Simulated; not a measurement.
# LaPd2Ge2, a composed functional +U: a self-consistent calculation at fixed positions

Program: an electronic-structure code (development build), plane waves with its own PAW datasets. The cell is a known structure type with other elements put in, at an estimated volume. It was generated, and needn't be a real material.

## Input

Lengths are in Å, energies in eV and positions fractional. Keys for the starting density, mixing and convergence are left out.

```yaml
crystal:
  lattice:
    - [0.0, 4.40805986, 0.0]
    - [4.40805986, 0.0, 0.0]
    - [2.20402993, 2.20402993, -5.08274142]
  atoms:
    - { symbol: La, position: [0.0, 0.0, 0.0] }
    - { symbol: Pd, position: [0.75, 0.25, 0.5] }
    - { symbol: Pd, position: [0.25, 0.75, 0.5] }
    - { symbol: Ge, position: [0.375, 0.375, 0.25] }
    - { symbol: Ge, position: [0.625, 0.625, 0.75] }
kpoints:
  mp_grid: { grid: [5, 5, 4], shift: [0.0, 0.0, 0.0] }
magnetization:
  spin_polarized: false
scf:
  occupations: { method: tetrahedron }
  lower_state_search: "off"
hamiltonian:
  pseudopotentials: { kind: paw }
  xc: { exchange: slater, correlation: pbe }
  hubbard:
    projectors: all-electron-ortho-atomic
    sites: [{ species: Pd, l: d, u_eff: 3.33 }]
basis:
  ecutwfc: 420
```

## Result

- Free energy: -27960.0242 eV per cell, -5592.0048 eV per atom (its zero depends on the PAW datasets)
- Valence electrons: 75
- k-points at the start of the run: 33
- Spin: not polarised

Electrons near each atom are the smooth valence density's integral over a sphere (radii in Å: La 1.40, Pd 1.40, Ge 1.40). The spheres may overlap, only waves up to 11 Å⁻¹ are summed, and the values aren't ionic charges.

| Atom | Electrons |
|---|---|
| La 1 | 8.08 |
| Pd 2 | 17.42 |
| Pd 3 | 17.42 |
| Ge 4 | 13.07 |
| Ge 5 | 13.07 |

Eigenvalues of the Hubbard occupation matrices (for one spin):

- Pd 2 4d: 0.92 0.93 0.93 0.95 0.96
- Pd 3 4d: 0.92 0.93 0.93 0.95 0.96

Long-wave Fourier components of the smooth valence density, as its integral over the cell times exp(-iG·r), in electrons:

| h k l | d, Å | Re | Im |
|---|---|---|---|
| 0 0 1 | 5.083 | -23.3 | 0.00 |
| 0 1 0 | 4.044 | -9.78 | 0.00 |
| 0 1 1 | 4.044 | -9.78 | 0.00 |
| 1 0 0 | 4.044 | -9.78 | 0.00 |
| 1 0 1 | 4.044 | -9.78 | 0.00 |
| 1 1 1 | 3.117 | -0.20 | 0.00 |
| 1 -1 0 | 3.117 | -0.20 | 0.00 |
| 0 1 2 | 2.687 | 15.9 | 0.00 |
| 0 1 -1 | 2.687 | 15.9 | 0.00 |
| 1 0 2 | 2.687 | 15.9 | 0.00 |
| 1 0 -1 | 2.687 | 15.9 | 0.00 |
| 1 1 0 | 2.657 | 24.0 | 0.00 |
| 1 1 2 | 2.657 | 24.0 | 0.00 |
| 1 -1 1 | 2.657 | 24.0 | 0.00 |

This state isn't known to be the ground state.
